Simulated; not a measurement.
# F6CoSn, r2SCAN +U: a self-consistent calculation at fixed positions

Program: an electronic-structure code (development build), plane waves with its own PAW datasets. The cell is strained, with displaced atoms. It was generated, and needn't be a real material.

## Input

Lengths are in Å, energies in eV and positions fractional. Keys for the starting density, mixing and convergence are left out.

```yaml
crystal:
  lattice:
    - [5.309545, -0.013493, 0.065407]
    - [-2.666458, 4.625075, -0.029653]
    - [0.066084, -3.075743, 4.685918]
  atoms:
    - { symbol: F, position: [0.397953, 0.210406, 0.25524] }
    - { symbol: F, position: [0.039927, 0.456212, 0.270534] }
    - { symbol: F, position: [0.791595, 0.844606, 0.259898] }
    - { symbol: F, position: [0.586616, 0.765848, 0.765712] }
    - { symbol: F, position: [0.978462, 0.555147, 0.741645] }
    - { symbol: F, position: [0.178907, 0.144396, 0.729991] }
    - { symbol: Co, position: [0.497387, 0.977341, 0.48009] }
    - { symbol: Sn, position: [0.018265, 0.034611, 0.035365] }
kpoints:
  mp_grid: { grid: [4, 5, 4], shift: [0.5, 0.5, 0.0] }
magnetization:
  spin_polarized: true
scf:
  occupations: { method: fermi_dirac }
hamiltonian:
  pseudopotentials: { kind: paw }
  xc: r2scan
  hubbard:
    projectors: all-electron-ortho-atomic
    sites: [{ species: Co, l: d, u_eff: 5.34 }]
basis:
  ecutwfc: 500
```

## Result

- Free energy: -16028.6754 eV per cell, -2003.5844 eV per atom (its zero depends on the PAW datasets)
- Energy extrapolated to zero smearing: -16028.6754 eV per cell
- Valence electrons: 73
- k-points at the start of the run: 40
- Spin: collinear
- Total spin moment of the cell: about 3.0 μB

Electrons near each atom are the smooth valence density's integral over a sphere (radii in Å: F 0.96, Co 1.39, Sn 1.40). The spheres may overlap, only waves up to 11 Å⁻¹ are summed, and the values aren't ionic charges. The spin moments are the program's own, from other spheres that don't overlap.

| Atom | Electrons | Spin moment, μB |
|---|---|---|
| F 1 | 6.76 | 0.01 |
| F 2 | 6.75 | 0.01 |
| F 3 | 6.74 | 0.01 |
| F 4 | 6.69 | 0.01 |
| F 5 | 6.67 | 0.01 |
| F 6 | 6.68 | 0.01 |
| Co 7 | 15.34 | 2.75 |
| Sn 8 | 12.66 | 0.00 |

Eigenvalues of the Hubbard occupation matrices (spin up; spin down):

- Co 7 3d: 1.00 1.00 1.00 1.00 1.00; 0.01 0.03 0.04 1.00 1.00

Long-wave Fourier components of the smooth valence density, as the integral over the cell of the density times exp(-iG·r), in electrons:

| h k l | d, Å | Re | Im |
|---|---|---|---|
| 0 0 1 | 4.687 | -5.98 | -3.93 |
| 1 0 0 | 4.394 | 2.31 | -2.18 |
| 0 1 -1 | 4.386 | 2.55 | 1.58 |
| 1 -1 0 | 4.356 | 2.34 | 3.61 |
| 1 -1 1 | 3.894 | 21.0 | -0.32 |
| 0 1 0 | 3.862 | 20.2 | 0.77 |
| 1 0 -1 | 3.806 | 18.5 | -0.51 |
| 1 0 1 | 2.822 | 19.3 | 0.75 |
| 0 1 -2 | 2.795 | 22.9 | 0.71 |
| 1 -1 -1 | 2.768 | 20.2 | -0.33 |
| 1 -2 1 | 2.669 | 6.39 | -1.61 |
| 1 1 -1 | 2.657 | 5.52 | -2.73 |
| 2 -1 0 | 2.654 | 3.04 | -0.79 |
| 1 -1 2 | 2.424 | -11.2 | -4.79 |

This state isn't known to be the ground state.
